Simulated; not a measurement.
# Ti2Na2S4, PBE +U: a self-consistent calculation at fixed positions

Program: an electronic-structure code (development build), plane waves with its own PAW datasets. The cell is strained, with displaced atoms. It was generated, and needn't be a real material.

## Input

Lengths are in Å, energies in eV and positions fractional. Keys for the starting density, mixing and convergence are left out.

```yaml
crystal:
  lattice:
    - [5.118767, 3.002872, 0.002301]
    - [-1.691926, 2.978053, 0.020004]
    - [1.688751, 1.036527, 6.883858]
  atoms:
    - { symbol: Ti, position: [0.011111, 0.041034, 0.990738], spin: 1.0 }
    - { symbol: Ti, position: [0.505863, 0.473947, 0.047976], spin: -1.0 }
    - { symbol: Na, position: [0.020674, 0.545714, 0.493612] }
    - { symbol: Na, position: [0.535859, 0.959283, 0.48261] }
    - { symbol: S, position: [0.237635, 0.516452, 0.823582] }
    - { symbol: S, position: [0.745216, 0.910555, 0.823093] }
    - { symbol: S, position: [0.275901, 0.991348, 0.196425] }
    - { symbol: S, position: [0.765661, 0.546233, 0.2157] }
kpoints:
  mp_grid: { grid: [3, 5, 3], shift: [0.5, 0.0, 0.5] }
magnetization:
  spin_polarized: true
  magnetic_field: 279.73
scf:
  occupations: { method: fermi_dirac }
hamiltonian:
  pseudopotentials: { kind: paw }
  xc: pbe
  hubbard:
    projectors: all-electron-ortho-atomic
    sites: [{ species: Ti, l: d, u_eff: 4.56 }]
basis:
  ecutwfc: 420
```

## Result

- Free energy: -11582.0708 eV per cell, -1447.7589 eV per atom (its zero depends on the PAW datasets)
- Energy extrapolated to zero smearing: -11582.0708 eV per cell
- Valence electrons: 66
- k-points at the start of the run: 23
- Spin: collinear
- Total spin moment of the cell: about 0.0 μB

Electrons near each atom are the smooth valence density's integral over a sphere (radii in Å: Ti 1.40, Na 1.40, S 1.32). The spheres may overlap, only waves up to 11 Å⁻¹ are summed, and the values aren't ionic charges. The spin moments are the program's own, from other spheres that don't overlap.

| Atom | Electrons | Spin moment, μB |
|---|---|---|
| Ti 1 | 11.29 | 0.72 |
| Ti 2 | 11.40 | -0.71 |
| Na 3 | 8.32 | 0.00 |
| Na 4 | 8.36 | 0.00 |
| S 5 | 5.61 | -0.01 |
| S 6 | 5.58 | 0.01 |
| S 7 | 5.72 | 0.01 |
| S 8 | 5.65 | -0.01 |

Long-wave Fourier components of the smooth valence density, as its integral over the cell times exp(-iG·r), in electrons:

| h k l | d, Å | Re | Im |
|---|---|---|---|
| 0 0 1 | 6.883 | 11.8 | -4.42 |
| 1 0 0 | 5.702 | 0.03 | 0.51 |
| 1 0 1 | 5.146 | 0.65 | 2.86 |
| 1 0 -1 | 3.893 | -0.28 | -5.36 |
| 0 0 2 | 3.441 | 18.5 | 0.38 |
| 0 1 0 | 3.425 | -0.46 | 3.65 |
| 1 0 2 | 3.391 | 0.92 | 4.68 |
| 0 1 1 | 3.080 | -0.34 | -3.89 |
| 0 1 -1 | 3.052 | 0.96 | -7.36 |
| 1 1 0 | 2.949 | -1.39 | 0.80 |
| 2 0 1 | 2.937 | -0.72 | 0.79 |
| 1 -1 0 | 2.923 | 2.41 | 1.61 |
| 1 1 1 | 2.875 | 16.6 | -3.90 |
| 2 0 0 | 2.851 | 16.4 | -5.30 |

This state isn't known to be the ground state.
